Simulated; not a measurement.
# GaTiFe2, PBE: a self-consistent calculation at fixed positions

Program: an electronic-structure code (development build), plane waves with its own PAW datasets. The cell is strained, with displaced atoms. It was generated, and needn't be a real material.

## Input

Lengths are in Å, energies in eV and positions fractional. Keys for the starting density, mixing and convergence are left out.

```yaml
crystal:
  lattice:
    - [-0.018185, 2.972954, 3.037984]
    - [2.901634, 0.037837, 2.981963]
    - [2.926014, 2.941312, 0.013457]
  atoms:
    - { symbol: Ga, position: [0.022621, 0.98284, 0.97421] }
    - { symbol: Ti, position: [0.419016, 0.543327, 0.528196] }
    - { symbol: Fe, position: [0.252274, 0.256911, 0.222281] }
    - { symbol: Fe, position: [0.748877, 0.719327, 0.762956] }
kpoints:
  mp_grid: { grid: [5, 5, 5], shift: [0.5, 0.5, 0.5] }
magnetization:
  spin_polarized: false
scf:
  occupations: { method: fermi_dirac }
  lower_state_search: "off"
hamiltonian:
  pseudopotentials: { kind: paw }
  xc: pbe
basis:
  ecutwfc: 420
```

## Result

- Free energy: -15244.5015 eV per cell, -3811.1254 eV per atom (its zero depends on the PAW datasets)
- Energy extrapolated to zero smearing: -15244.4278 eV per cell
- Valence electrons: 57
- k-points at the start of the run: 63
- Spin: not polarised

Electrons near each atom are the smooth valence density's integral over a sphere (radii in Å: Ga 1.40, Ti 1.40, Fe 1.40). The spheres may overlap, only waves up to 11 Å⁻¹ are summed, and the values aren't ionic charges.

| Atom | Electrons |
|---|---|
| Ga 1 | 12.57 |
| Ti 2 | 11.34 |
| Fe 3 | 16.04 |
| Fe 4 | 16.01 |

Long-wave Fourier components of the smooth valence density, as the integral over the cell of the density times exp(-iG·r), in electrons:

| h k l | d, Å | Re | Im |
|---|---|---|---|
| 1 0 0 | 3.451 | 2.35 | -5.38 |
| 1 1 1 | 3.423 | 1.63 | 0.77 |
| 0 0 1 | 3.403 | 4.83 | 3.15 |
| 0 1 0 | 3.366 | -0.97 | 3.00 |
| 1 1 0 | 3.002 | -6.50 | -0.20 |
| 1 0 1 | 2.938 | -6.70 | 1.58 |
| 0 1 1 | 2.923 | -7.36 | -3.49 |
| 2 1 1 | 2.125 | 29.2 | 4.69 |
| 1 0 -1 | 2.110 | 28.2 | 0.20 |
| 1 2 1 | 2.079 | 28.8 | 3.89 |
| 0 1 -1 | 2.076 | 28.9 | -0.38 |
| 1 1 2 | 2.074 | 28.7 | 4.25 |
| 1 -1 0 | 2.070 | 27.6 | 0.42 |
| 2 1 0 | 1.821 | 5.31 | -3.79 |

This state isn't known to be the ground state. Spin polarisation was switched off, and a magnetic state may lie much lower.
